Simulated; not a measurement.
# O6Ba2MoCo, a composed functional: a self-consistent calculation at fixed positions

Program: an electronic-structure code (development build), plane waves with its own PAW datasets. The cell is strained, with displaced atoms. It was generated, and needn't be a real material.

## Input

Lengths are in Å, energies in eV and positions fractional. Keys for the starting density, mixing and convergence are left out.

```yaml
crystal:
  lattice:
    - [-0.003116, 4.070127, 4.08551]
    - [4.027579, 0.023106, 4.059288]
    - [4.075558, 4.091884, -0.024873]
  atoms:
    - { symbol: O, position: [0.747545, 0.263528, 0.258826] }
    - { symbol: O, position: [0.281762, 0.734947, 0.237225] }
    - { symbol: O, position: [0.242561, 0.768463, 0.724996] }
    - { symbol: O, position: [0.743753, 0.257957, 0.729859] }
    - { symbol: O, position: [0.280878, 0.25565, 0.738767] }
    - { symbol: O, position: [0.747099, 0.720294, 0.262532] }
    - { symbol: Ba, position: [0.258349, 0.23973, 0.232127] }
    - { symbol: Ba, position: [0.750127, 0.758262, 0.742382] }
    - { symbol: Mo, position: [0.501188, 0.51869, 0.471224] }
    - { symbol: Co, position: [0.021317, 0.004192, 0.991473] }
kpoints:
  mp_grid: { grid: [4, 4, 4], shift: [0.0, 0.0, 0.0] }
magnetization:
  spin_polarized: false
scf:
  occupations: { method: cold, width: 0.1959 }
  lower_state_search: "off"
hamiltonian:
  pseudopotentials: { kind: paw }
  xc:
    exchange: { pbe: { weight: 1.0, kappa: 0.758, mu: 0.1805 } }
    correlation: pbe
basis:
  ecutwfc: 420
```

## Result

- Free energy: -25251.0288 eV per cell, -2525.1029 eV per atom (its zero depends on the PAW datasets)
- Energy extrapolated to zero smearing: -25251.0139 eV per cell
- Valence electrons: 87
- k-points at the start of the run: 36
- Spin: not polarised

Electrons near each atom are the smooth valence density's integral over a sphere (radii in Å: O 0.95, Ba 1.40, Mo 1.40, Co 1.39). The spheres may overlap, only waves up to 11 Å⁻¹ are summed, and the values aren't ionic charges.

| Atom | Electrons |
|---|---|
| O 1 | 5.69 |
| O 2 | 5.73 |
| O 3 | 5.64 |
| O 4 | 5.62 |
| O 5 | 5.66 |
| O 6 | 5.71 |
| Ba 7 | 7.41 |
| Ba 8 | 7.40 |
| Mo 9 | 13.75 |
| Co 10 | 16.50 |

Long-wave Fourier components of the smooth valence density, as its integral over the cell times exp(-iG·r), in electrons:

| h k l | d, Å | Re | Im |
|---|---|---|---|
| 0 0 1 | 4.735 | 2.59 | -1.00 |
| 1 0 0 | 4.701 | 1.56 | -1.64 |
| 1 1 1 | 4.697 | -0.05 | -2.11 |
| 0 1 0 | 4.661 | 3.26 | 0.61 |
| 1 1 0 | 4.085 | 23.3 | -4.44 |
| 1 0 1 | 4.069 | 23.1 | -0.40 |
| 0 1 1 | 4.053 | 23.3 | 2.62 |
| 1 0 -1 | 2.895 | 16.7 | -5.04 |
| 1 1 2 | 2.888 | 17.1 | 0.18 |
| 2 1 1 | 2.883 | 17.1 | -1.08 |
| 0 1 -1 | 2.882 | 16.7 | -4.86 |
| 1 2 1 | 2.859 | 17.0 | -0.53 |
| 1 -1 0 | 2.856 | 16.9 | -2.42 |
| 1 1 -1 | 2.471 | 6.86 | -0.46 |

This state isn't known to be the ground state.
